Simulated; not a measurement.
# Fe3N4C6Sc3, a composed functional +U: a self-consistent calculation at fixed positions

Program: an electronic-structure code (development build), plane waves with its own PAW datasets. The cell is a stack of two films. It was generated, and needn't be a real material.

## Input

Lengths are in Å, energies in eV and positions fractional. Keys for the starting density, mixing and convergence are left out.

```yaml
crystal:
  lattice:
    - [11.181079, -0.014578, 0.001498]
    - [0.484158, 3.25017, -0.006212]
    - [0.000775, -0.011169, 5.792871]
  atoms:
    - { symbol: Fe, position: [0.488912, 0.250356, 0.28684], spin: 4.0 }
    - { symbol: Fe, position: [0.039492, 0.493741, 0.064709], spin: 4.0 }
    - { symbol: "N", position: [0.365168, 0.855519, 0.332713] }
    - { symbol: "N", position: [0.876409, 0.578535, 0.289587] }
    - { symbol: "N", position: [0.12939, 0.944243, 0.234632] }
    - { symbol: "N", position: [0.634383, 0.677404, 0.200605] }
    - { symbol: C, position: [0.235696, 0.865854, 0.260831] }
    - { symbol: C, position: [0.766427, 0.627268, 0.212028] }
    - { symbol: Fe, position: [0.92855, 0.813833, 0.661527], spin: 4.0 }
    - { symbol: Sc, position: [0.785016, 0.316896, 0.86025] }
    - { symbol: Sc, position: [0.326068, 0.063319, 0.633145] }
    - { symbol: Sc, position: [0.543662, 0.431834, 0.679108] }
    - { symbol: C, position: [0.668442, 0.917686, 0.674105] }
    - { symbol: C, position: [0.790206, 0.828203, 0.522348] }
    - { symbol: C, position: [0.195319, 0.67859, 0.623071] }
    - { symbol: C, position: [0.089401, 0.692338, 0.793278] }
kpoints:
  mp_grid: { grid: [2, 6, 3], shift: [0.5, 0.0, 0.5] }
magnetization:
  spin_polarized: true
scf:
  occupations: { method: methfessel_paxton, width: 0.019 }
hamiltonian:
  pseudopotentials: { kind: paw }
  xc: { exchange: { slater: 0.63, rpw86: 0.37 }, correlation: pbesol }
  hubbard:
    projectors: all-electron-ortho-atomic
    sites: [{ species: Fe, l: d, u_eff: 6.65 }]
basis:
  ecutwfc: 420
```

## Result

- Free energy: -22575.2267 eV per cell, -1410.9517 eV per atom (its zero depends on the PAW datasets)
- Energy extrapolated to zero smearing: -22575.2268 eV per cell
- Valence electrons: 125
- k-points at the start of the run: 18
- Spin: collinear
- Total spin moment of the cell: about 7.8 μB

Electrons near each atom are the smooth valence density's integral over a sphere (radii in Å: Fe 1.40, N 1.02, C 1.06, Sc 1.40). The spheres may overlap, only waves up to 11 Å⁻¹ are summed, and the values aren't ionic charges. The spin moments are the program's own, from other spheres that don't overlap.

| Atom | Electrons | Spin moment, μB |
|---|---|---|
| Fe 1 | 15.40 | 2.75 |
| Fe 2 | 15.65 | 2.82 |
| N 3 | 5.04 | 0.00 |
| N 4 | 5.10 | -0.02 |
| N 5 | 5.33 | -0.02 |
| N 6 | 4.77 | -0.01 |
| C 7 | 4.68 | 0.02 |
| C 8 | 4.57 | -0.01 |
| Fe 9 | 16.26 | 2.27 |
| Sc 10 | 9.90 | -0.20 |
| Sc 11 | 10.26 | -0.07 |
| Sc 12 | 9.96 | -0.15 |
| C 13 | 3.88 | 0.01 |
| C 14 | 3.97 | -0.15 |
| C 15 | 3.77 | 0.01 |
| C 16 | 3.93 | -0.11 |

Long-wave Fourier components of the smooth valence density, as its integral over the cell times exp(-iG·r), in electrons:

| h k l | d, Å | Re | Im |
|---|---|---|---|
| 1 0 0 | 11.061 | 5.67 | 6.87 |
| 0 0 1 | 5.793 | -9.58 | 0.69 |
| 2 0 0 | 5.531 | 16.2 | 6.32 |
| 1 0 1 | 5.133 | 6.97 | 14.1 |
| 1 0 -1 | 5.130 | 26.2 | -7.38 |
| 2 0 1 | 4.002 | -3.71 | -24.6 |
| 2 0 -1 | 3.999 | 11.1 | -7.19 |
| 3 0 0 | 3.687 | -4.92 | -1.25 |
| 0 1 0 | 3.251 | -7.59 | 7.30 |
| 1 1 0 | 3.250 | -8.62 | 14.0 |
| 3 0 1 | 3.112 | -8.32 | -9.61 |
| 3 0 -1 | 3.109 | 19.7 | -27.2 |
| 1 -1 0 | 3.002 | -5.34 | -34.0 |
| 2 1 0 | 3.001 | -15.4 | 4.96 |

This state isn't known to be the ground state.
